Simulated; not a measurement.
# Dy2Ag4In2, PBE: a self-consistent calculation at fixed positions

Program: an electronic-structure code (development build), plane waves with its own PAW datasets. The cell is a crystal's, with a point defect. It was generated, and needn't be a real material.

## Input

Lengths are in Å, energies in eV and positions fractional. Keys for the starting density, mixing and convergence are left out.

```yaml
crystal:
  lattice:
    - [-3.442365, -0.008052, 3.447793]
    - [3.451068, 0.008583, 3.456496]
    - [0.016635, 6.886028, 0.00053]
  atoms:
    - { symbol: Dy, position: [0.045493, 0.99696, 0.998495] }
    - { symbol: Dy, position: [0.510515, 0.497663, 0.570976] }
    - { symbol: Ag, position: [0.033128, 0.479092, 0.253855] }
    - { symbol: Ag, position: [0.499273, 0.972251, 0.748301] }
    - { symbol: Ag, position: [0.017846, 0.532535, 0.754963] }
    - { symbol: Ag, position: [0.530978, 0.967206, 0.277059] }
    - { symbol: In, position: [0.027794, 0.046497, 0.514955] }
    - { symbol: In, position: [0.527216, 0.493832, 0.025549] }
kpoints:
  mp_grid: { grid: [4, 4, 3], shift: [0.5, 0.5, 0.5] }
magnetization:
  spin_polarized: false
scf:
  occupations: { method: fermi_dirac }
  lower_state_search: "off"
hamiltonian:
  pseudopotentials: { kind: paw }
  xc: pbe
basis:
  ecutwfc: 420
```

## Result

- Free energy: -62763.1387 eV per cell, -7845.3923 eV per atom (its zero depends on the PAW datasets)
- Energy extrapolated to zero smearing: -62762.3254 eV per cell
- Valence electrons: 142
- k-points at the start of the run: 24
- Spin: not polarised

Electrons near each atom are the smooth valence density's integral over a sphere (radii in Å: Dy 1.40, Ag 1.40, In 1.40). The spheres may overlap, only waves up to 11 Å⁻¹ are summed, and the values aren't ionic charges.

| Atom | Electrons |
|---|---|
| Dy 1 | 17.95 |
| Dy 2 | 18.07 |
| Ag 3 | 18.11 |
| Ag 4 | 18.26 |
| Ag 5 | 18.24 |
| Ag 6 | 18.09 |
| In 7 | 11.54 |
| In 8 | 11.52 |

Long-wave Fourier components of the smooth valence density, as its integral over the cell times exp(-iG·r), in electrons:

| h k l | d, Å | Re | Im |
|---|---|---|---|
| 0 0 1 | 6.886 | -1.36 | 7.41 |
| 0 1 0 | 4.884 | -0.56 | 3.95 |
| 1 0 0 | 4.872 | -0.80 | -5.66 |
| 0 1 1 | 3.990 | 3.43 | -1.14 |
| 1 0 -1 | 3.983 | 10.9 | 1.85 |
| 0 1 -1 | 3.977 | 12.0 | 5.92 |
| 1 0 1 | 3.971 | 13.9 | -6.66 |
| 1 1 0 | 3.452 | -11.2 | -6.57 |
| 1 -1 0 | 3.447 | -9.45 | 5.02 |
| 0 0 2 | 3.443 | -15.6 | -8.94 |
| 1 -1 -1 | 3.088 | -5.86 | -10.0 |
| 1 1 1 | 3.086 | 3.38 | 5.59 |
| 1 1 -1 | 3.086 | 4.15 | -5.98 |
| 1 -1 1 | 3.076 | 11.0 | -2.91 |

This state isn't known to be the ground state.
